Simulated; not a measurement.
# Au4I12Cs4Cd, LDA: a self-consistent calculation at fixed positions

Program: an electronic-structure code (development build), plane waves with its own PAW datasets. The cell is a crystal's, with a point defect. It was generated, and needn't be a real material. It carries a charge of +1 e.

## Input

Lengths are in Å, energies in eV and positions fractional. Keys for the starting density, mixing and convergence are left out.

```yaml
crystal:
  lattice:
    - [-4.147981, 4.13188, 6.034199]
    - [8.29281, -0.021448, 0.012535]
    - [4.105085, 12.376392, -6.0504]
  atoms:
    - { symbol: Au, position: [0.01413, 0.994469, 0.002483] }
    - { symbol: Au, position: [0.501864, 0.012769, 0.495736] }
    - { symbol: Au, position: [0.238443, 0.498182, 0.251422] }
    - { symbol: Au, position: [0.747477, 0.521103, 0.747918] }
    - { symbol: I, position: [0.116686, 0.224177, 0.110209] }
    - { symbol: I, position: [0.610535, 0.215352, 0.624768] }
    - { symbol: I, position: [0.112469, 0.77029, 0.12076] }
    - { symbol: I, position: [0.608393, 0.776319, 0.607403] }
    - { symbol: I, position: [0.395376, 0.77628, 0.382069] }
    - { symbol: I, position: [0.894906, 0.789501, 0.884832] }
    - { symbol: I, position: [0.390018, 0.2202, 0.389635] }
    - { symbol: I, position: [0.897438, 0.233215, 0.882988] }
    - { symbol: I, position: [0.094384, 0.724399, 0.64732] }
    - { symbol: I, position: [0.573791, 0.708787, 0.145201] }
    - { symbol: I, position: [0.434724, 0.301663, 0.85256] }
    - { symbol: I, position: [0.936979, 0.291502, 0.359488] }
    - { symbol: Cs, position: [0.130339, 0.258685, 0.620221] }
    - { symbol: Cs, position: [0.620174, 0.241227, 0.124678] }
    - { symbol: Cs, position: [0.375742, 0.763, 0.875829] }
    - { symbol: Cs, position: [0.880838, 0.751687, 0.380281] }
    - { symbol: Cd, position: [0.291187, 0.036544, 0.986081] }
kpoints:
  mp_grid: { grid: [3, 3, 2], shift: [0.0, 0.0, 0.0] }
magnetization:
  spin_polarized: false
scf:
  occupations: { method: fermi_dirac }
  lower_state_search: "off"
hamiltonian:
  pseudopotentials: { kind: paw }
  xc: lda
total_charge: 1
basis:
  ecutwfc: 420
```

## Result

- Free energy: -169882.0116 eV per cell, -8089.6196 eV per atom (its zero depends on the PAW datasets)
- Energy extrapolated to zero smearing: -169881.9412 eV per cell
- Valence electrons: 335
- k-points at the start of the run: 10
- Spin: not polarised

Electrons near each atom are the smooth valence density's integral over a sphere (radii in Å: Au 1.40, I 1.40, Cs 1.40, Cd 1.40). The spheres may overlap, only waves up to 11 Å⁻¹ are summed, and the values aren't ionic charges.

| Atom | Electrons |
|---|---|
| Au 1 | 18.34 |
| Au 2 | 17.92 |
| Au 3 | 17.85 |
| Au 4 | 17.78 |
| I 5 | 15.11 |
| I 6 | 15.06 |
| I 7 | 15.32 |
| I 8 | 15.07 |
| I 9 | 15.05 |
| I 10 | 15.12 |
| I 11 | 15.13 |
| I 12 | 15.05 |
| I 13 | 15.04 |
| I 14 | 15.08 |
| I 15 | 15.39 |
| I 16 | 15.14 |
| Cs 17 | 6.64 |
| Cs 18 | 6.64 |
| Cs 19 | 6.65 |
| Cs 20 | 6.64 |
| Cd 21 | 19.79 |

Long-wave Fourier components of the smooth valence density, as the integral over the cell of the density times exp(-iG·r), in electrons:

| h k l | d, Å | Re | Im |
|---|---|---|---|
| 0 0 1 | 13.646 | 18.0 | 1.87 |
| 1 0 0 | 7.237 | -4.99 | -22.6 |
| 1 -1 0 | 7.091 | 0.11 | -19.0 |
| 0 1 1 | 7.075 | 16.9 | -0.99 |
| 0 1 0 | 6.848 | 24.1 | -2.35 |
| 1 -1 -1 | 6.829 | 5.21 | -22.5 |
| 0 0 2 | 6.823 | 18.1 | 3.74 |
| 1 0 1 | 6.811 | 3.93 | -20.3 |
| 1 0 -1 | 6.045 | 98.8 | -16.2 |
| 1 -1 1 | 5.865 | 102 | -17.2 |
| 0 1 2 | 5.835 | 118 | -5.12 |
| 0 1 -1 | 5.471 | 15.7 | -5.03 |
| 1 -1 -2 | 5.444 | 0.29 | -17.4 |
| 1 0 2 | 5.363 | -2.54 | -16.5 |

This state isn't known to be the ground state.
